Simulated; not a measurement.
# Cl8RuGa2, a composed functional: a self-consistent calculation at fixed positions

Program: an electronic-structure code (development build), plane waves with its own PAW datasets. The cell is disordered. It was generated, and needn't be a real material.

## Input

Lengths are in Å, energies in eV and positions fractional. Keys for the starting density, mixing and convergence are left out.

```yaml
crystal:
  lattice:
    - [6.821317, -1.148143, -0.452884]
    - [-0.441336, 7.313039, 0.173521]
    - [1.403511, -0.555609, 6.878291]
  atoms:
    - { symbol: Cl, position: [0.832895, 0.027295, 0.660333] }
    - { symbol: Cl, position: [0.471237, 0.094005, 0.437386] }
    - { symbol: Cl, position: [0.961167, 0.393546, 0.870646] }
    - { symbol: Cl, position: [0.382588, 0.349971, 0.779664] }
    - { symbol: Cl, position: [0.99773, 0.61652, 0.242394] }
    - { symbol: Cl, position: [0.768886, 0.610036, 0.637326] }
    - { symbol: Ru, position: [0.084038, 0.166808, 0.225436] }
    - { symbol: Cl, position: [0.746507, 0.812648, 0.037304] }
    - { symbol: Cl, position: [0.581424, 0.39642, 0.141568] }
    - { symbol: Ga, position: [0.378444, 0.648013, 0.460168] }
    - { symbol: Ga, position: [0.322289, 0.824136, 0.911718] }
kpoints:
  mp_grid: { grid: [3, 3, 3], shift: [0.0, 0.5, 0.0] }
magnetization:
  spin_polarized: false
scf:
  occupations: { method: methfessel_paxton, width: 0.0112 }
  lower_state_search: "off"
hamiltonian:
  pseudopotentials: { kind: paw }
  xc: { exchange: { rpbe: 0.65, pbe: 0.35 }, correlation: pbe }
basis:
  ecutwfc: 420
```

## Result

- Free energy: -22104.8690 eV per cell, -2009.5335 eV per atom (its zero depends on the PAW datasets)
- Energy extrapolated to zero smearing: -22104.8691 eV per cell
- Valence electrons: 98
- k-points at the start of the run: 14
- Spin: not polarised

Electrons near each atom are the smooth valence density's integral over a sphere (radii in Å: Cl 1.28, Ru 1.40, Ga 1.40). The spheres may overlap, only waves up to 11 Å⁻¹ are summed, and the values aren't ionic charges.

| Atom | Electrons |
|---|---|
| Cl 1 | 5.94 |
| Cl 2 | 5.99 |
| Cl 3 | 5.93 |
| Cl 4 | 5.96 |
| Cl 5 | 6.00 |
| Cl 6 | 5.94 |
| Ru 7 | 14.25 |
| Cl 8 | 5.99 |
| Cl 9 | 5.95 |
| Ga 10 | 11.36 |
| Ga 11 | 11.34 |

Long-wave Fourier components of the smooth valence density, as its integral over the cell times exp(-iG·r), in electrons:

| h k l | d, Å | Re | Im |
|---|---|---|---|
| 0 1 0 | 7.134 | -3.79 | 4.27 |
| 0 0 1 | 6.963 | 3.28 | -5.09 |
| 1 0 0 | 6.692 | -1.63 | -8.73 |
| 1 -1 0 | 5.521 | 3.70 | 8.53 |
| 1 0 1 | 5.184 | 2.92 | -8.52 |
| 0 1 -1 | 5.075 | 10.6 | 0.88 |
| 0 1 1 | 4.895 | -5.19 | -2.82 |
| 1 -1 1 | 4.651 | -2.66 | -13.7 |
| 1 0 -1 | 4.531 | 13.3 | 8.34 |
| 1 1 0 | 4.421 | 4.33 | -12.8 |
| 1 -1 -1 | 4.061 | -1.62 | 2.39 |
| 1 1 1 | 3.849 | -8.77 | -6.97 |
| 1 1 -1 | 3.626 | 1.70 | -8.32 |
| 0 2 0 | 3.567 | -9.29 | -9.49 |

This state isn't known to be the ground state.
